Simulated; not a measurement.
# Br2F7Rb2, RPBE: a self-consistent calculation at fixed positions

Program: an electronic-structure code (development build), plane waves with its own PAW datasets. The cell is a crystal's, with a point defect. It was generated, and needn't be a real material.

## Input

Lengths are in Å, energies in eV and positions fractional. Keys for the starting density, mixing and convergence are left out.

```yaml
crystal:
  lattice:
    - [-0.112111, 6.539082, -0.066369]
    - [6.239975, -0.112111, -0.114959]
    - [3.167913, 3.273517, -5.799972]
  atoms:
    - { symbol: Br, position: [0.492513, 0.012102, 0.995732] }
    - { symbol: Br, position: [0.003851, 0.502279, 0.002276] }
    - { symbol: F, position: [0.775936, 0.282237, 0.762163] }
    - { symbol: F, position: [0.258623, 0.460512, 0.773322] }
    - { symbol: F, position: [0.445808, 0.958226, 0.779728] }
    - { symbol: F, position: [0.978226, 0.76636, 0.760165] }
    - { symbol: F, position: [0.736917, 0.508489, 0.236426] }
    - { symbol: F, position: [0.237907, 0.730145, 0.233667] }
    - { symbol: F, position: [0.537158, 0.035478, 0.22191] }
    - { symbol: Rb, position: [0.013294, 0.997082, 0.988498] }
    - { symbol: Rb, position: [0.490325, 0.491974, 0.006888] }
kpoints:
  mp_grid: { grid: [3, 4, 3], shift: [0.0, 0.5, 0.5] }
magnetization:
  spin_polarized: false
scf:
  occupations: { method: fermi_dirac }
  lower_state_search: "off"
hamiltonian:
  pseudopotentials: { kind: paw }
  xc: rpbe
basis:
  ecutwfc: 420
```

## Result

- Free energy: -17795.1387 eV per cell, -1617.7399 eV per atom (its zero depends on the PAW datasets)
- Energy extrapolated to zero smearing: -17795.0710 eV per cell
- Valence electrons: 81
- k-points at the start of the run: 18
- Spin: not polarised

Electrons near each atom are the smooth valence density's integral over a sphere (radii in Å: Br 1.40, F 0.96, Rb 1.40). The spheres may overlap, only waves up to 11 Å⁻¹ are summed, and the values aren't ionic charges.

| Atom | Electrons |
|---|---|
| Br 1 | 6.84 |
| Br 2 | 6.68 |
| F 3 | 6.67 |
| F 4 | 6.69 |
| F 5 | 6.69 |
| F 6 | 6.67 |
| F 7 | 6.70 |
| F 8 | 6.69 |
| F 9 | 6.69 |
| Rb 10 | 7.54 |
| Rb 11 | 7.53 |

Long-wave Fourier components of the smooth valence density, as its integral over the cell times exp(-iG·r), in electrons:

| h k l | d, Å | Re | Im |
|---|---|---|---|
| 1 0 1 | 5.724 | 1.17 | 6.07 |
| 0 0 1 | 5.705 | 29.6 | 6.88 |
| 1 0 0 | 5.619 | -5.28 | -1.20 |
| 0 1 1 | 5.558 | 5.73 | 1.24 |
| 0 1 0 | 5.387 | -1.81 | 5.07 |
| 1 -1 0 | 4.593 | -17.7 | -7.79 |
| 1 1 1 | 4.432 | -6.58 | -0.15 |
| 1 -1 -1 | 3.599 | 5.14 | -3.38 |
| 1 1 2 | 3.572 | 2.15 | -3.97 |
| 1 -1 1 | 3.557 | -3.94 | 1.68 |
| 1 1 0 | 3.433 | 3.29 | 4.50 |
| 1 0 2 | 3.319 | 5.77 | 0.10 |
| 0 1 2 | 3.302 | 2.38 | -4.26 |
| 2 0 1 | 3.267 | 3.14 | 5.41 |

This state isn't known to be the ground state.
